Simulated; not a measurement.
# TbCo2P2, r2SCAN: a self-consistent calculation at fixed positions

Program: an electronic-structure code (development build), plane waves with its own PAW datasets. The cell is a known structure type with other elements put in, at an estimated volume. It was generated, and needn't be a real material.

## Input

Lengths are in Å, energies in eV and positions fractional. Keys for the starting density, mixing and convergence are left out.

```yaml
crystal:
  lattice:
    - [0.0, 3.830768, 0.0]
    - [3.830768, 0.0, 0.0]
    - [1.915384, 1.915384, -4.647608]
  atoms:
    - { symbol: Tb, position: [0.0, 0.0, 0.0] }
    - { symbol: Co, position: [0.75, 0.25, 0.5] }
    - { symbol: Co, position: [0.25, 0.75, 0.5] }
    - { symbol: P, position: [0.376, 0.376, 0.248] }
    - { symbol: P, position: [0.624, 0.624, 0.752] }
kpoints:
  mp_grid: { grid: [5, 5, 4], shift: [0.0, 0.0, 0.0] }
magnetization:
  spin_polarized: false
scf:
  occupations: { method: tetrahedron }
hamiltonian:
  pseudopotentials: { kind: paw }
  xc: r2scan
basis:
  ecutwfc: 500
```

## Result

- Free energy: -21737.5063 eV per cell, -4347.5013 eV per atom (its zero depends on the PAW datasets)
- Valence electrons: 63
- k-points at the start of the run: 51 (the crystal's symmetry wasn't imposed)
- Spin: not polarised

Electrons near each atom are the smooth valence density's integral over a sphere (radii in Å: Tb 1.40, Co 1.39, P 1.39). The spheres may overlap, only waves up to 11 Å⁻¹ are summed, and the values aren't ionic charges.

| Atom | Electrons |
|---|---|
| Tb 1 | 16.99 |
| Co 2 | 17.41 |
| Co 3 | 17.41 |
| P 4 | 5.20 |
| P 5 | 5.20 |

Long-wave Fourier components of the smooth valence density, as its integral over the cell times exp(-iG·r), in electrons:

| h k l | d, Å | Re | Im |
|---|---|---|---|
| 0 0 1 | 4.648 | -14.7 | 0.00 |
| 0 1 0 | 3.542 | 9.62 | 0.00 |
| 0 1 1 | 3.542 | 9.62 | 0.00 |
| 1 0 0 | 3.542 | 9.62 | 0.00 |
| 1 0 1 | 3.542 | 9.62 | 0.00 |
| 1 1 1 | 2.709 | -10.6 | 0.00 |
| 1 -1 0 | 2.709 | -10.6 | 0.00 |
| 0 1 2 | 2.409 | 10.8 | 0.00 |
| 0 1 -1 | 2.409 | 10.8 | 0.00 |
| 1 0 2 | 2.409 | 10.8 | 0.00 |
| 1 0 -1 | 2.409 | 10.8 | 0.00 |
| 1 1 0 | 2.340 | 30.9 | 0.00 |
| 1 1 2 | 2.340 | 31.0 | 0.00 |
| 1 -1 1 | 2.340 | 30.9 | 0.00 |

This state isn't known to be the ground state.
